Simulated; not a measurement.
# Se2Cl8Sm4, a composed functional: a self-consistent calculation at fixed positions

Program: an electronic-structure code (development build), plane waves with its own PAW datasets. The cell is a known structure type with other elements put in, then strained and with its atoms displaced. It was generated, and needn't be a real material.

## Input

Lengths are in Å, energies in eV and positions fractional. Keys for the starting density, mixing and convergence are left out.

```yaml
crystal:
  lattice:
    - [0.053632, 6.708586, 0.107978]
    - [7.804195, -3.290556, -0.084274]
    - [1.041917, -0.109149, -6.933885]
  atoms:
    - { symbol: Se, position: [0.961366, 0.994021, 0.762735] }
    - { symbol: Se, position: [0.070788, 0.990565, 0.248275] }
    - { symbol: Cl, position: [0.326042, 0.81059, 0.928739] }
    - { symbol: Cl, position: [0.500566, 0.175679, 0.573535] }
    - { symbol: Cl, position: [0.715976, 0.168657, 0.083843] }
    - { symbol: Cl, position: [0.525761, 0.831264, 0.390722] }
    - { symbol: Cl, position: [0.15247, 0.454932, 0.693703] }
    - { symbol: Cl, position: [0.689826, 0.55145, 0.812927] }
    - { symbol: Cl, position: [0.865424, 0.562075, 0.324541] }
    - { symbol: Cl, position: [0.294305, 0.456342, 0.178049] }
    - { symbol: Sm, position: [0.310706, 0.214495, 0.92162] }
    - { symbol: Sm, position: [0.087251, 0.793161, 0.554722] }
    - { symbol: Sm, position: [0.67911, 0.789639, 0.094481] }
    - { symbol: Sm, position: [0.914011, 0.193073, 0.432144] }
kpoints:
  mp_grid: { grid: [3, 3, 3], shift: [0.5, 0.5, 0.0] }
magnetization:
  spin_polarized: false
scf:
  occupations: { method: fermi_dirac, width: 0.0425 }
  lower_state_search: "off"
hamiltonian:
  pseudopotentials: { kind: paw }
  xc: { exchange: rpw86, correlation: pbe }
basis:
  ecutwfc: 420
```

## Result

- Free energy: -52999.3900 eV per cell, -3785.6707 eV per atom (its zero depends on the PAW datasets)
- Energy extrapolated to zero smearing: -52999.2153 eV per cell
- Valence electrons: 152
- k-points at the start of the run: 14
- Spin: not polarised

Electrons near each atom are the smooth valence density's integral over a sphere (radii in Å: Se 1.40, Cl 1.28, Sm 1.40). The spheres may overlap, only waves up to 11 Å⁻¹ are summed, and the values aren't ionic charges.

| Atom | Electrons |
|---|---|
| Se 1 | 15.24 |
| Se 2 | 15.30 |
| Cl 3 | 6.23 |
| Cl 4 | 6.20 |
| Cl 5 | 6.23 |
| Cl 6 | 6.28 |
| Cl 7 | 6.20 |
| Cl 8 | 6.18 |
| Cl 9 | 6.22 |
| Cl 10 | 6.20 |
| Sm 11 | 13.55 |
| Sm 12 | 13.65 |
| Sm 13 | 13.63 |
| Sm 14 | 13.56 |

Long-wave Fourier components of the smooth valence density, as its integral over the cell times exp(-iG·r), in electrons:

| h k l | d, Å | Re | Im |
|---|---|---|---|
| 0 1 0 | 7.738 | 32.5 | 2.92 |
| 0 0 1 | 6.927 | 0.17 | -3.40 |
| 1 0 0 | 6.200 | 26.7 | -2.25 |
| 1 -1 0 | 6.106 | 28.4 | 0.35 |
| 0 1 1 | 5.604 | 3.78 | -3.30 |
| 0 1 -1 | 4.809 | -5.92 | 2.14 |
| 1 -1 -1 | 4.801 | 9.22 | 2.28 |
| 1 0 1 | 4.692 | -13.6 | -0.89 |
| 1 0 -1 | 4.551 | -33.5 | -1.92 |
| 1 -1 1 | 4.388 | 30.2 | 5.26 |
| 1 1 0 | 4.131 | 13.1 | -0.04 |
| 1 -2 0 | 4.048 | 12.2 | -1.50 |
| 0 2 0 | 3.869 | -6.47 | -0.23 |
| 1 -2 -1 | 3.730 | 32.8 | -1.09 |

This state isn't known to be the ground state.
